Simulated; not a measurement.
# SnSe4Ag2Hg, PBE: a self-consistent calculation at fixed positions

Program: an electronic-structure code (development build), plane waves with its own PAW datasets. The cell is a known structure type with other elements put in, then strained and with its atoms displaced. It was generated, and needn't be a real material.

## Input

Lengths are in Å, energies in eV and positions fractional. Keys for the starting density, mixing and convergence are left out.

```yaml
crystal:
  lattice:
    - [-0.008344, 5.872903, -0.054006]
    - [6.015465, -0.008344, -0.083632]
    - [3.085472, 2.985175, -5.889414]
  atoms:
    - { symbol: Sn, position: [0.50213, 0.476077, 0.011377] }
    - { symbol: Se, position: [0.409124, 0.381826, 0.734761] }
    - { symbol: Se, position: [0.588403, 0.088172, 0.295387] }
    - { symbol: Se, position: [0.89902, 0.872662, 0.704149] }
    - { symbol: Se, position: [0.087509, 0.569171, 0.309427] }
    - { symbol: Ag, position: [0.75951, 0.300923, 0.480547] }
    - { symbol: Ag, position: [0.260654, 0.758183, 0.501945] }
    - { symbol: Hg, position: [0.978873, 0.000429, 0.99999] }
kpoints:
  mp_grid: { grid: [4, 4, 3], shift: [0.0, 0.0, 0.5] }
magnetization:
  spin_polarized: false
scf:
  occupations: { method: fermi_dirac }
  lower_state_search: "off"
hamiltonian:
  pseudopotentials: { kind: paw }
  xc: pbe
basis:
  ecutwfc: 420
```

## Result

- Free energy: -56893.6371 eV per cell, -7111.7046 eV per atom (its zero depends on the PAW datasets)
- Energy extrapolated to zero smearing: -56893.6260 eV per cell
- Valence electrons: 136
- k-points at the start of the run: 26
- Spin: not polarised

Electrons near each atom are the smooth valence density's integral over a sphere (radii in Å: Sn 1.40, Se 1.40, Ag 1.40, Hg 1.40). The spheres may overlap, only waves up to 11 Å⁻¹ are summed, and the values aren't ionic charges.

| Atom | Electrons |
|---|---|
| Sn 1 | 12.22 |
| Se 2 | 15.20 |
| Se 3 | 15.32 |
| Se 4 | 15.12 |
| Se 5 | 15.61 |
| Ag 6 | 18.68 |
| Ag 7 | 18.49 |
| Hg 8 | 18.52 |

Long-wave Fourier components of the smooth valence density, as its integral over the cell times exp(-iG·r), in electrons:

| h k l | d, Å | Re | Im |
|---|---|---|---|
| 0 0 1 | 5.818 | -19.0 | -1.77 |
| 0 1 1 | 5.404 | 5.59 | -3.76 |
| 0 1 0 | 5.282 | 0.07 | -1.76 |
| 1 0 1 | 5.282 | 4.59 | 1.52 |
| 1 0 0 | 5.204 | 4.92 | 3.14 |
| 1 -1 0 | 4.208 | -4.88 | -6.06 |
| 1 1 1 | 4.195 | -4.53 | 13.6 |
| 1 1 2 | 3.457 | 51.2 | -48.1 |
| 1 -1 -1 | 3.420 | 47.9 | -41.7 |
| 1 -1 1 | 3.399 | 56.9 | 49.4 |
| 1 1 0 | 3.351 | 41.2 | 39.2 |
| 0 1 2 | 3.302 | 8.78 | -2.40 |
| 1 0 2 | 3.264 | 7.11 | 0.81 |
| 0 1 -1 | 3.219 | 11.1 | -4.41 |

This state isn't known to be the ground state.
